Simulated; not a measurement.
# Ge4Ru4Lu4, r2SCAN: a self-consistent calculation at fixed positions

Program: an electronic-structure code (development build), plane waves with its own PAW datasets. The cell is a slab in vacuum. It was generated, and needn't be a real material.

## Input

Lengths are in Å, energies in eV and positions fractional. Keys for the starting density, mixing and convergence are left out.

```yaml
crystal:
  lattice:
    - [8.146984, 0.0, 0.0]
    - [2.338201, 8.463125, 0.0]
    - [0.0, 0.0, 13.094468]
  atoms:
    - { symbol: Ge, position: [0.31948, 0.675973, 0.090417] }
    - { symbol: Ge, position: [0.310821, 0.151527, 0.063584] }
    - { symbol: Ge, position: [0.844487, 0.990638, 0.133431] }
    - { symbol: Ge, position: [0.908817, 0.466194, 0.123506] }
    - { symbol: Ru, position: [0.045357, 0.687721, 0.180315] }
    - { symbol: Ru, position: [0.873764, 0.236729, 0.235415] }
    - { symbol: Ru, position: [0.563358, 0.114108, 0.219972] }
    - { symbol: Ru, position: [0.184693, 0.436913, 0.009313] }
    - { symbol: Lu, position: [0.583902, 0.322975, 0.076768] }
    - { symbol: Lu, position: [0.224487, 0.953891, 0.212115] }
    - { symbol: Lu, position: [0.221913, 0.393916, 0.242281] }
    - { symbol: Lu, position: [0.614482, 0.792465, 0.105714] }
kpoints:
  mp_grid: { grid: [3, 2, 1], shift: [0.0, 0.5, 0.0] }
magnetization:
  spin_polarized: false
scf:
  occupations: { method: gaussian, width: 0.0123 }
  lower_state_search: "off"
hamiltonian:
  pseudopotentials: { kind: paw }
  xc: r2scan
basis:
  ecutwfc: 500
```

## Result

- Free energy: -99739.6290 eV per cell, -8311.6358 eV per atom (its zero depends on the PAW datasets)
- Energy extrapolated to zero smearing: -99739.6270 eV per cell
- Valence electrons: 220
- k-points at the start of the run: 3
- Spin: not polarised

Electrons near each atom are the smooth valence density's integral over a sphere (radii in Å: Ge 1.40, Ru 1.40, Lu 1.40). The spheres may overlap, only waves up to 11 Å⁻¹ are summed, and the values aren't ionic charges.

| Atom | Electrons |
|---|---|
| Ge 1 | 12.92 |
| Ge 2 | 12.85 |
| Ge 3 | 12.91 |
| Ge 4 | 12.94 |
| Ru 5 | 15.00 |
| Ru 6 | 14.86 |
| Ru 7 | 14.97 |
| Ru 8 | 14.85 |
| Lu 9 | 22.78 |
| Lu 10 | 22.70 |
| Lu 11 | 22.76 |
| Lu 12 | 22.65 |

Long-wave Fourier components of the smooth valence density, as its integral over the cell times exp(-iG·r), in electrons:

| h k l | d, Å | Re | Im |
|---|---|---|---|
| 0 0 1 | 13.095 | 117 | -152 |
| 0 1 0 | 8.463 | -5.03 | -23.8 |
| 1 0 0 | 7.853 | -4.83 | -26.4 |
| 0 1 1 | 7.108 | -26.8 | -13.5 |
| 0 1 -1 | 7.108 | 3.06 | 4.58 |
| 1 0 1 | 6.735 | -32.4 | -12.3 |
| 1 0 -1 | 6.735 | 0.17 | -0.62 |
| 1 1 0 | 6.717 | -16.3 | 22.0 |
| 0 0 2 | 6.547 | -33.6 | -120 |
| 1 1 1 | 5.977 | 0.81 | 19.5 |
| 1 1 -1 | 5.977 | -21.3 | 6.07 |
| 0 1 2 | 5.178 | -14.2 | 3.38 |
| 0 1 -2 | 5.178 | -33.4 | 11.8 |
| 1 -1 0 | 5.117 | -19.7 | 8.91 |

This state isn't known to be the ground state.
